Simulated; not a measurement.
# K2F6RhNa, PBE: a self-consistent calculation at fixed positions

Program: an electronic-structure code (development build), plane waves with its own PAW datasets. The cell is a slab in vacuum. It was generated, and needn't be a real material.

## Input

Lengths are in Å, energies in eV and positions fractional. Keys for the starting density, mixing and convergence are left out.

```yaml
crystal:
  lattice:
    - [5.89706, 0.0, 0.0]
    - [-2.915876, -5.080055, 0.0]
    - [0.0, 0.0, 20.71673519]
  atoms:
    - { symbol: K, position: [0.700378, 0.316556, 0.41714511] }
    - { symbol: K, position: [0.997595, 0.933058, 0.5318966] }
    - { symbol: F, position: [0.993386, 0.426166, 0.53024008] }
    - { symbol: F, position: [0.227066, 0.812451, 0.41955715] }
    - { symbol: F, position: [0.734016, 0.815244, 0.41029631] }
    - { symbol: F, position: [0.546471, 0.447862, 0.52639182] }
    - { symbol: F, position: [0.202664, 0.302774, 0.41654823] }
    - { symbol: F, position: [0.568454, 0.966868, 0.53067352] }
    - { symbol: Rh, position: [0.710507, 0.268751, 0.58970369] }
    - { symbol: Na, position: [0.357909, 0.623578, 0.46574523] }
kpoints:
  mp_grid: { grid: [4, 4, 1], shift: [0.5, 0.0, 0.0] }
magnetization:
  spin_polarized: false
scf:
  occupations: { method: methfessel_paxton, width: 0.0129 }
hamiltonian:
  pseudopotentials: { kind: paw }
  xc: pbe
efield:
  axis: 3
  dipole_correction: true
basis:
  ecutwfc: 420
```

## Result

- Free energy: -15812.7780 eV per cell, -1581.2778 eV per atom (its zero depends on the PAW datasets)
- Energy extrapolated to zero smearing: -15812.7778 eV per cell
- Valence electrons: 86
- k-points at the start of the run: 8
- Spin: not polarised

Electrons near each atom are the smooth valence density's integral over a sphere (radii in Å: K 1.40, F 0.96, Rh 1.40, Na 1.40). The spheres may overlap, only waves up to 11 Å⁻¹ are summed, and the values aren't ionic charges.

| Atom | Electrons |
|---|---|
| K 1 | 7.81 |
| K 2 | 7.81 |
| F 3 | 6.68 |
| F 4 | 6.58 |
| F 5 | 6.52 |
| F 6 | 6.63 |
| F 7 | 6.56 |
| F 8 | 6.66 |
| Rh 9 | 16.14 |
| Na 10 | 9.09 |

Long-wave Fourier components of the smooth valence density, as its integral over the cell times exp(-iG·r), in electrons:

| h k l | d, Å | Re | Im |
|---|---|---|---|
| 0 0 1 | 20.717 | -77.9 | -2.59 |
| 0 0 2 | 10.358 | 56.2 | 3.93 |
| 0 0 3 | 6.906 | -28.1 | -3.05 |
| 0 0 4 | 5.179 | 1.91 | -0.37 |
| 1 0 0 | 5.114 | -7.01 | 12.9 |
| 1 -1 0 | 5.086 | -13.1 | 1.92 |
| 0 1 0 | 5.080 | -6.35 | -9.78 |
| 1 0 1 | 4.965 | -2.62 | -10.9 |
| 1 0 -1 | 4.965 | 15.4 | -10.1 |
| 1 -1 1 | 4.939 | 15.0 | -9.72 |
| 1 -1 -1 | 4.939 | 7.24 | 4.71 |
| 0 1 1 | 4.934 | 14.7 | 8.11 |
| 0 1 -1 | 4.934 | -2.53 | 7.23 |
| 1 0 2 | 4.586 | 10.8 | 4.65 |

This state isn't known to be the ground state.
